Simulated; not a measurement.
# As3Ag3Ca3, a composed functional: a self-consistent calculation at fixed positions

Program: an electronic-structure code (development build), plane waves with its own PAW datasets. The cell is a known structure type with other elements put in, at an estimated volume. It was generated, and needn't be a real material.

## Input

Lengths are in Å, energies in eV and positions fractional. Keys for the starting density, mixing and convergence are left out.

```yaml
crystal:
  lattice:
    - [7.114081, 0.0, 0.0]
    - [-3.55704, 6.160976, 0.0]
    - [0.0, 0.0, 4.214929]
  atoms:
    - { symbol: As, position: [0.3333, 0.6667, 0.0] }
    - { symbol: As, position: [0.6667, 0.3333, 0.0] }
    - { symbol: Ag, position: [0.2505, 0.0, 0.0] }
    - { symbol: Ag, position: [0.7495, 0.7495, 0.0] }
    - { symbol: Ag, position: [0.0, 0.2505, 0.0] }
    - { symbol: Ca, position: [0.5871, 0.0, 0.5] }
    - { symbol: Ca, position: [0.4129, 0.4129, 0.5] }
    - { symbol: Ca, position: [0.0, 0.5871, 0.5] }
    - { symbol: As, position: [0.0, 0.0, 0.5] }
kpoints:
  mp_grid: { grid: [2, 2, 3], shift: [0, 0, 0] }
magnetization:
  spin_polarized: false
scf:
  occupations: { method: fermi_dirac }
hamiltonian:
  pseudopotentials: { kind: paw }
  xc:
    exchange: pbe
    correlation: pbe
    exx: { coeff: 0.359, omega: 0.152 }
basis:
  ecutwfc: 420
```

## Result

The hybrid ran on the mesh above. Its free energy and density were then corrected to a 3×3×4 mesh, by adding the change that a PBE run showed between the two meshes.

- Free energy: -42821.2395 eV per cell, -4757.9155 eV per atom (its zero depends on the PAW datasets)
- Valence electrons: 132
- k-points at the start of the run: 6
- Spin: not polarised

Electrons near each atom are the smooth valence density's integral over a sphere (radii in Å: As 1.40, Ag 1.40, Ca 1.40). The spheres may overlap, only waves up to 11 Å⁻¹ are summed, and the values aren't ionic charges.

| Atom | Electrons |
|---|---|
| As 1 | 14.23 |
| As 2 | 14.23 |
| Ag 3 | 18.15 |
| Ag 4 | 18.14 |
| Ag 5 | 18.15 |
| Ca 6 | 8.46 |
| Ca 7 | 8.46 |
| Ca 8 | 8.46 |
| As 9 | 14.19 |

Long-wave Fourier components of the smooth valence density, as its integral over the cell times exp(-iG·r), in electrons:

| h k l | d, Å | Re | Im |
|---|---|---|---|
| 0 1 0 | 6.161 | 11.0 | 0.00 |
| 1 0 0 | 6.161 | 11.0 | 0.00 |
| 1 -1 0 | 6.161 | 11.0 | 0.00 |
| 0 0 1 | 4.215 | 36.8 | 0.00 |
| 1 1 0 | 3.557 | 11.6 | -16.0 |
| 2 -1 0 | 3.557 | 11.6 | 16.0 |
| 1 -2 0 | 3.557 | 11.6 | -16.0 |
| 0 1 1 | 3.479 | -3.89 | 0.00 |
| 0 1 -1 | 3.479 | -3.89 | 0.00 |
| 1 0 1 | 3.479 | -3.89 | 0.00 |
| 1 0 -1 | 3.479 | -3.89 | 0.00 |
| 1 -1 1 | 3.479 | -3.90 | 0.00 |
| 1 -1 -1 | 3.479 | -3.90 | 0.00 |
| 0 2 0 | 3.080 | -2.09 | 0.00 |

This state isn't known to be the ground state.
